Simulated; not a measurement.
# B2Be4O6F2, r2SCAN: a self-consistent calculation at fixed positions

Program: an electronic-structure code (development build), plane waves with its own PAW datasets. The cell is strained, with displaced atoms. It was generated, and needn't be a real material.

## Input

Lengths are in Å, energies in eV and positions fractional. Keys for the starting density, mixing and convergence are left out.

```yaml
crystal:
  lattice:
    - [4.629132, 0.017852, -0.100182]
    - [-2.299105, 3.713669, -0.090759]
    - [-2.497001, 0.9274, 8.529424]
  atoms:
    - { symbol: B, position: [0.74502, 0.242403, 0.249501] }
    - { symbol: B, position: [0.254857, 0.739315, 0.754962] }
    - { symbol: Be, position: [0.446257, 0.575807, 0.299505] }
    - { symbol: Be, position: [0.061562, 0.949726, 0.183986] }
    - { symbol: Be, position: [0.566869, 0.4282, 0.686715] }
    - { symbol: Be, position: [0.945944, 0.043985, 0.807467] }
    - { symbol: O, position: [0.04012, 0.232148, 0.248527] }
    - { symbol: O, position: [0.749394, 0.552158, 0.250498] }
    - { symbol: O, position: [0.43677, 0.946863, 0.236461] }
    - { symbol: O, position: [0.927711, 0.759611, 0.73202] }
    - { symbol: O, position: [0.259769, 0.436936, 0.752713] }
    - { symbol: O, position: [0.563813, 0.059074, 0.747933] }
    - { symbol: F, position: [0.507149, 0.496959, 0.503641] }
    - { symbol: F, position: [0.009782, 0.023339, 0.991112] }
kpoints:
  mp_grid: { grid: [5, 5, 2], shift: [0.0, 0.0, 0.5] }
magnetization:
  spin_polarized: false
scf:
  occupations: { method: cold, width: 0.0714 }
  lower_state_search: "off"
hamiltonian:
  pseudopotentials: { kind: paw }
  xc: r2scan
basis:
  ecutwfc: 500
```

## Result

- Free energy: -5736.7676 eV per cell, -409.7691 eV per atom (its zero depends on the PAW datasets)
- Energy extrapolated to zero smearing: -5736.7676 eV per cell
- Valence electrons: 64
- k-points at the start of the run: 25
- Spin: not polarised

Electrons near each atom are the smooth valence density's integral over a sphere (radii in Å: B 1.15, Be 1.31, O 0.95, F 0.96). The spheres may overlap, only waves up to 11 Å⁻¹ are summed, and the values aren't ionic charges.

| Atom | Electrons |
|---|---|
| B 1 | 5.60 |
| B 2 | 4.92 |
| Be 3 | 3.91 |
| Be 4 | 4.43 |
| Be 5 | 5.03 |
| Be 6 | 4.95 |
| O 7 | 6.04 |
| O 8 | 6.03 |
| O 9 | 6.07 |
| O 10 | 6.01 |
| O 11 | 6.03 |
| O 12 | 6.01 |
| F 13 | 6.82 |
| F 14 | 6.83 |

Long-wave Fourier components of the smooth valence density, as the integral over the cell of the density times exp(-iG·r), in electrons:

| h k l | d, Å | Re | Im |
|---|---|---|---|
| 0 0 1 | 8.503 | 0.04 | 0.57 |
| 0 0 2 | 4.251 | -25.2 | -1.81 |
| 1 -1 -1 | 3.870 | 0.06 | -0.22 |
| 1 0 0 | 3.847 | -0.29 | 0.97 |
| 1 0 -1 | 3.845 | 7.64 | -0.87 |
| 1 -1 0 | 3.747 | 9.34 | 0.10 |
| 0 1 0 | 3.715 | 0.93 | -1.47 |
| 0 1 1 | 3.499 | 8.15 | -1.30 |
| 1 -1 -2 | 3.335 | 16.8 | -0.81 |
| 0 1 -1 | 3.317 | 17.0 | -1.04 |
| 1 0 1 | 3.242 | 15.7 | -1.61 |
| 1 0 -2 | 3.237 | -0.15 | -1.80 |
| 1 -1 1 | 3.110 | -1.14 | 3.06 |
| 0 1 2 | 2.904 | 0.28 | -0.55 |

This state isn't known to be the ground state.
